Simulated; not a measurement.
# Tm2Cs2Se6Zn2, RPBE: a self-consistent calculation at fixed positions

Program: an electronic-structure code (development build), plane waves with its own PAW datasets. The cell is strained, with displaced atoms. It was generated, and needn't be a real material.

## Input

Lengths are in Å, energies in eV and positions fractional. Keys for the starting density, mixing and convergence are left out.

```yaml
crystal:
  lattice:
    - [4.077646, -0.040524, -0.063802]
    - [2.116954, -7.800536, 0.004852]
    - [0.16818, 0.050249, -10.740235]
  atoms:
    - { symbol: Tm, position: [0.006213, 0.977859, 0.999535] }
    - { symbol: Tm, position: [0.031576, 0.014086, 0.500862] }
    - { symbol: Cs, position: [0.70967, 0.521946, 0.756766] }
    - { symbol: Cs, position: [0.173577, 0.486643, 0.247972] }
    - { symbol: Se, position: [0.424805, 0.21846, 0.919466] }
    - { symbol: Se, position: [0.678279, 0.736738, 0.450383] }
    - { symbol: Se, position: [0.597254, 0.784903, 0.033004] }
    - { symbol: Se, position: [0.33815, 0.253552, 0.554143] }
    - { symbol: Se, position: [0.090984, 0.874236, 0.742916] }
    - { symbol: Se, position: [0.949234, 0.127044, 0.238035] }
    - { symbol: Zn, position: [0.51268, 0.097154, 0.763502] }
    - { symbol: Zn, position: [0.536622, 0.937616, 0.249807] }
kpoints:
  mp_grid: { grid: [5, 3, 2], shift: [0.5, 0.5, 0.0] }
magnetization:
  spin_polarized: false
scf:
  occupations: { method: fermi_dirac }
  lower_state_search: "off"
hamiltonian:
  pseudopotentials: { kind: paw }
  xc: rpbe
basis:
  ecutwfc: 420
```

## Result

- Free energy: -76718.7623 eV per cell, -6393.2302 eV per atom (its zero depends on the PAW datasets)
- Energy extrapolated to zero smearing: -76718.3273 eV per cell
- Valence electrons: 184
- k-points at the start of the run: 16
- Spin: not polarised

Electrons near each atom are the smooth valence density's integral over a sphere (radii in Å: Tm 1.40, Cs 1.40, Se 1.40, Zn 1.40). The spheres may overlap, only waves up to 11 Å⁻¹ are summed, and the values aren't ionic charges.

| Atom | Electrons |
|---|---|
| Tm 1 | 21.02 |
| Tm 2 | 20.82 |
| Cs 3 | 6.73 |
| Cs 4 | 6.74 |
| Se 5 | 15.55 |
| Se 6 | 14.96 |
| Se 7 | 15.24 |
| Se 8 | 15.09 |
| Se 9 | 15.08 |
| Se 10 | 15.13 |
| Zn 11 | 11.93 |
| Zn 12 | 11.18 |

Long-wave Fourier components of the smooth valence density, as its integral over the cell times exp(-iG·r), in electrons:

| h k l | d, Å | Re | Im |
|---|---|---|---|
| 0 0 1 | 10.736 | 1.24 | 4.95 |
| 0 1 0 | 7.779 | 72.9 | -0.84 |
| 0 1 -1 | 6.329 | 0.39 | 4.10 |
| 0 1 1 | 6.270 | 15.0 | 4.42 |
| 0 0 2 | 5.368 | 21.6 | 4.30 |
| 0 1 -2 | 4.439 | 14.4 | 8.54 |
| 0 1 2 | 4.398 | 15.3 | 7.17 |
| 1 1 0 | 3.962 | 1.17 | -0.70 |
| 1 0 0 | 3.923 | 6.50 | -1.71 |
| 0 2 0 | 3.889 | 4.85 | -1.92 |
| 1 1 1 | 3.751 | -13.9 | 10.6 |
| 1 0 1 | 3.724 | 6.77 | -3.24 |
| 1 1 -1 | 3.684 | 22.9 | 2.44 |
| 0 2 -1 | 3.668 | 7.37 | 14.8 |

This state isn't known to be the ground state.
